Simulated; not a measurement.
# Br8Li6Co, a composed functional: a self-consistent calculation at fixed positions

Program: an electronic-structure code (development build), plane waves with its own PAW datasets. The cell is a known structure type with other elements put in, at an estimated volume. It was generated, and needn't be a real material.

## Input

Lengths are in Å, energies in eV and positions fractional. Keys for the starting density, mixing and convergence are left out.

```yaml
crystal:
  lattice:
    - [0.0, 5.431474, 5.431474]
    - [5.431474, 0.0, 5.431474]
    - [5.431474, 5.431474, 0.0]
  atoms:
    - { symbol: Br, position: [0.757, 0.243, 0.243] }
    - { symbol: Br, position: [0.243, 0.757, 0.243] }
    - { symbol: Br, position: [0.243, 0.757, 0.757] }
    - { symbol: Br, position: [0.757, 0.243, 0.757] }
    - { symbol: Br, position: [0.243, 0.243, 0.757] }
    - { symbol: Br, position: [0.757, 0.757, 0.243] }
    - { symbol: Br, position: [0.25, 0.25, 0.25] }
    - { symbol: Br, position: [0.75, 0.75, 0.75] }
    - { symbol: Li, position: [0.5, 0.0, 0.0] }
    - { symbol: Li, position: [0.5, 0.0, 0.5] }
    - { symbol: Li, position: [0.0, 0.5, 0.5] }
    - { symbol: Li, position: [0.0, 0.5, 0.0] }
    - { symbol: Li, position: [0.5, 0.5, 0.0] }
    - { symbol: Li, position: [0.0, 0.0, 0.5] }
    - { symbol: Co, position: [0.0, 0.0, 0.0] }
kpoints:
  mp_grid: { grid: [3, 3, 3], shift: [0.0, 0.0, 0.0] }
magnetization:
  spin_polarized: false
scf:
  occupations: { method: gaussian, width: 0.0929 }
  lower_state_search: "off"
hamiltonian:
  pseudopotentials: { kind: paw }
  xc: { exchange: pbe, correlation: vwn5 }
basis:
  ecutwfc: 420
```

## Result

- Free energy: -29005.3521 eV per cell, -1933.6901 eV per atom (its zero depends on the PAW datasets)
- Energy extrapolated to zero smearing: -29005.3356 eV per cell
- Valence electrons: 91
- k-points at the start of the run: 4
- Spin: not polarised

Electrons near each atom are the smooth valence density's integral over a sphere (radii in Å: Br 1.40, Li 1.40, Co 1.39). The spheres may overlap, only waves up to 11 Å⁻¹ are summed, and the values aren't ionic charges.

| Atom | Electrons |
|---|---|
| Br 1 | 6.16 |
| Br 2 | 6.16 |
| Br 3 | 6.16 |
| Br 4 | 6.16 |
| Br 5 | 6.16 |
| Br 6 | 6.16 |
| Br 7 | 6.21 |
| Br 8 | 6.21 |
| Li 9 | 2.55 |
| Li 10 | 2.55 |
| Li 11 | 2.55 |
| Li 12 | 2.55 |
| Li 13 | 2.55 |
| Li 14 | 2.55 |
| Co 15 | 16.15 |

Long-wave Fourier components of the smooth valence density, as its integral over the cell times exp(-iG·r), in electrons:

| h k l | d, Å | Re | Im |
|---|---|---|---|
| 0 1 0 | 6.272 | 17.1 | 0.00 |
| 1 0 0 | 6.272 | 17.1 | 0.00 |
| 1 1 1 | 6.272 | 17.1 | 0.00 |
| 0 0 1 | 6.272 | 17.1 | 0.00 |
| 0 1 1 | 5.431 | 10.5 | 0.00 |
| 1 0 1 | 5.431 | 10.5 | 0.00 |
| 1 1 0 | 5.431 | 10.5 | 0.00 |
| 1 1 2 | 3.841 | 9.94 | 0.00 |
| 1 2 1 | 3.841 | 9.94 | 0.00 |
| 1 -1 0 | 3.841 | 9.94 | 0.00 |
| 2 1 1 | 3.841 | 9.94 | 0.00 |
| 0 1 -1 | 3.841 | 9.94 | 0.00 |
| 1 0 -1 | 3.841 | 9.94 | 0.00 |
| 0 2 1 | 3.275 | 12.8 | 0.00 |

This state isn't known to be the ground state.
